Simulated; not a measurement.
# P4W2, PBE: a self-consistent calculation at fixed positions

Program: an electronic-structure code (development build), plane waves with its own PAW datasets. The cell matches entry 1537276 of the Crystallography Open Database, at 0.981 times its volume per atom.

## Input

Lengths are in Å, energies in eV and positions fractional. Keys for the starting density, mixing and convergence are left out.

```yaml
crystal:
  lattice:
    - [0.0, 3.147762, 0.0]
    - [4.22285, -1.573881, 0.0]
    - [-0.5849, 1.573881, -6.465024]
  atoms:
    - { symbol: P, position: [0.138, 0.2519, 0.9759] }
    - { symbol: P, position: [0.862, 0.7481, 0.0241] }
    - { symbol: P, position: [0.5988, 0.8008, 0.6032] }
    - { symbol: P, position: [0.4012, 0.1992, 0.3968] }
    - { symbol: W, position: [0.8418, 0.3901, 0.7065] }
    - { symbol: W, position: [0.1582, 0.6099, 0.2935] }
kpoints:
  mp_grid: { grid: [6, 4, 3], shift: [0.0, 0.5, 0.0] }
magnetization:
  spin_polarized: false
scf:
  occupations: { method: fermi_dirac }
  lower_state_search: "off"
hamiltonian:
  pseudopotentials: { kind: paw }
  xc: pbe
basis:
  ecutwfc: 420
```

## Result

- Free energy: -23794.6433 eV per cell, -3965.7739 eV per atom (its zero depends on the PAW datasets)
- Energy extrapolated to zero smearing: -23794.6147 eV per cell
- Valence electrons: 48
- k-points at the start of the run: 36
- Spin: not polarised

Electrons near each atom are the smooth valence density's integral over a sphere (radii in Å: P 1.39, W 1.40). The spheres may overlap, only waves up to 11 Å⁻¹ are summed, and the values aren't ionic charges.

| Atom | Electrons |
|---|---|
| P 1 | 5.09 |
| P 2 | 5.09 |
| P 3 | 4.96 |
| P 4 | 4.96 |
| W 5 | 12.86 |
| W 6 | 12.86 |

Long-wave Fourier components of the smooth valence density, as its integral over the cell times exp(-iG·r), in electrons:

| h k l | d, Å | Re | Im |
|---|---|---|---|
| 0 0 1 | 6.465 | -4.95 | 0.00 |
| 0 1 0 | 4.206 | -13.5 | 0.00 |
| 0 1 -1 | 3.680 | -6.46 | 0.00 |
| 0 1 1 | 3.389 | 10.6 | 0.00 |
| 0 0 2 | 3.232 | -8.71 | 0.00 |
| 1 0 0 | 2.894 | 7.22 | 0.00 |
| 1 -1 1 | 2.894 | 7.21 | 0.00 |
| 1 0 1 | 2.855 | -9.98 | 0.00 |
| 1 -1 0 | 2.855 | -9.98 | 0.00 |
| 0 1 -2 | 2.682 | 9.55 | 0.00 |
| 1 0 -1 | 2.470 | 10.7 | 0.00 |
| 1 -1 2 | 2.470 | 10.7 | 0.00 |
| 0 1 2 | 2.458 | 6.36 | 0.00 |
| 1 0 2 | 2.398 | 1.78 | 0.00 |

This state isn't known to be the ground state.
